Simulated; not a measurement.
# Sn2Y2Au2, r2SCAN: a self-consistent calculation at fixed positions

Program: an electronic-structure code (development build), plane waves with its own PAW datasets. The cell is a slab in vacuum. It was generated, and needn't be a real material.

## Input

Lengths are in Å, energies in eV and positions fractional. Keys for the starting density, mixing and convergence are left out.

```yaml
crystal:
  lattice:
    - [7.430555, 0.0, 0.0]
    - [-0.194401, -4.752855, 0.0]
    - [0.0, 0.0, 19.85176203]
  atoms:
    - { symbol: Sn, position: [0.461252, 0.748892, 0.42817358] }
    - { symbol: Sn, position: [0.967105, 0.717195, 0.57182642] }
    - { symbol: "Y", position: [0.237554, 0.27835, 0.50041018] }
    - { symbol: "Y", position: [0.751606, 0.260493, 0.50419896] }
    - { symbol: Au, position: [0.063629, 0.729881, 0.43427951] }
    - { symbol: Au, position: [0.54401, 0.703539, 0.56486268] }
kpoints:
  mp_grid: { grid: [3, 4, 1], shift: [0.0, 0.0, 0.0] }
magnetization:
  spin_polarized: false
scf:
  occupations: { method: fermi_dirac }
  lower_state_search: "off"
hamiltonian:
  pseudopotentials: { kind: paw }
  xc: r2scan
efield:
  axis: 3
  dipole_correction: true
basis:
  ecutwfc: 500
```

## Result

- Free energy: -46123.2447 eV per cell, -7687.2075 eV per atom (its zero depends on the PAW datasets)
- Energy extrapolated to zero smearing: -46123.1658 eV per cell
- Valence electrons: 88
- k-points at the start of the run: 7
- Spin: not polarised

Electrons near each atom are the smooth valence density's integral over a sphere (radii in Å: Sn 1.40, Y 1.40, Au 1.40). The spheres may overlap, only waves up to 11 Å⁻¹ are summed, and the values aren't ionic charges.

| Atom | Electrons |
|---|---|
| Sn 1 | 12.18 |
| Sn 2 | 12.22 |
| Y 3 | 8.73 |
| Y 4 | 8.72 |
| Au 5 | 17.82 |
| Au 6 | 17.80 |

Long-wave Fourier components of the smooth valence density, as its integral over the cell times exp(-iG·r), in electrons:

| h k l | d, Å | Re | Im |
|---|---|---|---|
| 0 0 1 | 19.852 | -80.7 | 0.22 |
| 0 0 2 | 9.926 | 61.0 | -0.46 |
| 1 0 0 | 7.424 | 0.24 | -2.46 |
| 1 0 1 | 6.954 | -7.48 | -0.13 |
| 1 0 -1 | 6.954 | 6.99 | 4.56 |
| 0 0 3 | 6.617 | -34.7 | 0.71 |
| 1 0 2 | 5.945 | 13.0 | 3.07 |
| 1 0 -2 | 5.945 | -12.5 | -6.13 |
| 0 0 4 | 4.963 | 8.51 | -0.97 |
| 1 0 3 | 4.940 | -15.6 | -5.92 |
| 1 0 -3 | 4.940 | 15.1 | 7.15 |
| 0 1 0 | 4.753 | -10.7 | 36.9 |
| 0 1 1 | 4.622 | 10.4 | -33.8 |
| 0 1 -1 | 4.622 | 9.25 | -30.0 |

This state isn't known to be the ground state.
